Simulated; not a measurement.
# Ge2Ni2PrI2NC5H3, PBE: a self-consistent calculation at fixed positions

Program: an electronic-structure code (development build), plane waves with its own PAW datasets. The cell is a stack of two films. It was generated, and needn't be a real material.

## Input

Lengths are in Å, energies in eV and positions fractional. Keys for the starting density, mixing and convergence are left out.

```yaml
crystal:
  lattice:
    - [4.341183, -0.039164, -0.026233]
    - [-0.174789, -4.363453, -0.00973]
    - [-0.08667, 0.036499, 14.328121]
  atoms:
    - { symbol: Ge, position: [0.917064, 0.703591, 0.118192] }
    - { symbol: Ge, position: [0.411858, 0.214342, 0.267389] }
    - { symbol: Ni, position: [0.442453, 0.7139, 0.19368] }
    - { symbol: Ni, position: [0.928456, 0.198071, 0.191939] }
    - { symbol: Pr, position: [0.419185, 0.198956, 0.041309] }
    - { symbol: I, position: [0.097891, 0.159211, 0.407922] }
    - { symbol: I, position: [0.05799, 0.159164, 0.858406] }
    - { symbol: "N", position: [0.000699, 0.095855, 0.638157] }
    - { symbol: C, position: [0.905702, 0.966595, 0.550772] }
    - { symbol: C, position: [0.897003, 0.988193, 0.721115] }
    - { symbol: C, position: [0.669913, 0.751695, 0.543705] }
    - { symbol: C, position: [0.669845, 0.772586, 0.728229] }
    - { symbol: H, position: [0.589599, 0.669421, 0.475661] }
    - { symbol: H, position: [0.595419, 0.673263, 0.803955] }
    - { symbol: C, position: [0.556489, 0.652375, 0.633903] }
    - { symbol: H, position: [0.377004, 0.481126, 0.628565] }
kpoints:
  mp_grid: { grid: [4, 4, 2], shift: [0.0, 0.0, 0.5] }
magnetization:
  spin_polarized: false
scf:
  occupations: { method: cold, width: 0.0815 }
  lower_state_search: "off"
hamiltonian:
  pseudopotentials: { kind: paw }
  xc: pbe
basis:
  ecutwfc: 420
```

## Result

- Free energy: -43911.7674 eV per cell, -2744.4855 eV per atom (its zero depends on the PAW datasets)
- Energy extrapolated to zero smearing: -43911.7499 eV per cell
- Valence electrons: 139
- k-points at the start of the run: 16
- Spin: not polarised

Electrons near each atom are the smooth valence density's integral over a sphere (radii in Å: Ge 1.40, Ni 1.38, Pr 1.40, I 1.40, N 1.02, C 1.06, H 0.66). The spheres may overlap, only waves up to 11 Å⁻¹ are summed, and the values aren't ionic charges.

| Atom | Electrons |
|---|---|
| Ge 1 | 13.10 |
| Ge 2 | 13.18 |
| Ni 3 | 17.69 |
| Ni 4 | 17.71 |
| Pr 5 | 10.43 |
| I 6 | 15.14 |
| I 7 | 15.16 |
| N 8 | 5.30 |
| C 9 | 4.38 |
| C 10 | 4.62 |
| C 11 | 4.63 |
| C 12 | 4.46 |
| H 13 | 0.86 |
| H 14 | 0.73 |
| C 15 | 4.38 |
| H 16 | 0.90 |

Long-wave Fourier components of the smooth valence density, as its integral over the cell times exp(-iG·r), in electrons:

| h k l | d, Å | Re | Im |
|---|---|---|---|
| 0 0 1 | 14.327 | 13.9 | -37.5 |
| 0 0 2 | 7.164 | -26.7 | -23.7 |
| 0 0 3 | 4.776 | -30.7 | 6.45 |
| 0 1 0 | 4.365 | 23.8 | -21.0 |
| 1 0 0 | 4.339 | 16.5 | -5.00 |
| 0 1 -1 | 4.181 | 2.70 | -4.28 |
| 0 1 1 | 4.170 | -11.9 | 3.47 |
| 1 0 -1 | 4.167 | 7.86 | -10.6 |
| 1 0 1 | 4.139 | -9.36 | 9.61 |
| 0 1 -2 | 3.736 | -31.5 | -6.97 |
| 1 0 -2 | 3.732 | -13.5 | -9.88 |
| 0 1 2 | 3.719 | 28.5 | 12.7 |
| 1 0 2 | 3.691 | 25.5 | 9.07 |
| 0 0 4 | 3.582 | -11.9 | 20.3 |

This state isn't known to be the ground state.
